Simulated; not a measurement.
# Pb2As2O6, BLYP: a self-consistent calculation at fixed positions

Program: an electronic-structure code (development build), plane waves with its own PAW datasets. The cell is a known structure type with other elements put in, at an estimated volume. It was generated, and needn't be a real material.

## Input

Lengths are in Å, energies in eV and positions fractional. Keys for the starting density, mixing and convergence are left out.

```yaml
crystal:
  lattice:
    - [4.49316, 0.0, 0.0]
    - [0.0, 5.318983, 0.0]
    - [-1.786522, 0.0, 6.133268]
  atoms:
    - { symbol: Pb, position: [0.6458, 0.25, 0.2806] }
    - { symbol: Pb, position: [0.3542, 0.75, 0.7194] }
    - { symbol: As, position: [0.0857, 0.75, 0.1756] }
    - { symbol: As, position: [0.9143, 0.25, 0.8244] }
    - { symbol: O, position: [0.7408, 0.75, 0.1409] }
    - { symbol: O, position: [0.2592, 0.25, 0.8591] }
    - { symbol: O, position: [0.1996, 0.527, 0.3269] }
    - { symbol: O, position: [0.8004, 0.027, 0.6731] }
    - { symbol: O, position: [0.8004, 0.473, 0.6731] }
    - { symbol: O, position: [0.1996, 0.973, 0.3269] }
kpoints:
  mp_grid: { grid: [4, 4, 3], shift: [0.5, 0.5, 0.0] }
magnetization:
  spin_polarized: false
scf:
  occupations: { method: cold, width: 0.0453 }
  lower_state_search: "off"
hamiltonian:
  pseudopotentials: { kind: paw }
  xc: blyp
basis:
  ecutwfc: 420
```

## Result

- Free energy: -37007.4647 eV per cell, -3700.7465 eV per atom (its zero depends on the PAW datasets)
- Energy extrapolated to zero smearing: -37007.4643 eV per cell
- Valence electrons: 94
- k-points at the start of the run: 12
- Spin: not polarised

Electrons near each atom are the smooth valence density's integral over a sphere (radii in Å: Pb 1.40, As 1.40, O 0.95). The spheres may overlap, only waves up to 11 Å⁻¹ are summed, and the values aren't ionic charges.

| Atom | Electrons |
|---|---|
| Pb 1 | 11.75 |
| Pb 2 | 11.75 |
| As 3 | 18.46 |
| As 4 | 18.46 |
| O 5 | 6.02 |
| O 6 | 6.02 |
| O 7 | 5.99 |
| O 8 | 5.99 |
| O 9 | 5.99 |
| O 10 | 5.99 |

Long-wave Fourier components of the smooth valence density, as its integral over the cell times exp(-iG·r), in electrons:

| h k l | d, Å | Re | Im |
|---|---|---|---|
| 0 0 1 | 6.133 | 4.12 | 0.00 |
| 1 0 0 | 4.314 | 14.3 | 0.00 |
| 1 0 -1 | 4.111 | 13.0 | 0.00 |
| 0 1 1 | 4.018 | 13.1 | 0.00 |
| 0 1 -1 | 4.018 | -13.1 | 0.00 |
| 1 1 0 | 3.350 | 17.3 | 0.00 |
| 1 -1 0 | 3.350 | -17.3 | 0.00 |
| 1 1 -1 | 3.253 | -30.8 | 0.00 |
| 1 -1 -1 | 3.253 | 30.8 | 0.00 |
| 1 0 1 | 3.139 | 0.99 | 0.00 |
| 0 0 2 | 3.067 | -38.2 | 0.00 |
| 1 0 -2 | 2.914 | -15.2 | 0.00 |
| 1 1 1 | 2.704 | 18.2 | 0.00 |
| 1 -1 1 | 2.704 | -18.2 | 0.00 |

This state isn't known to be the ground state.
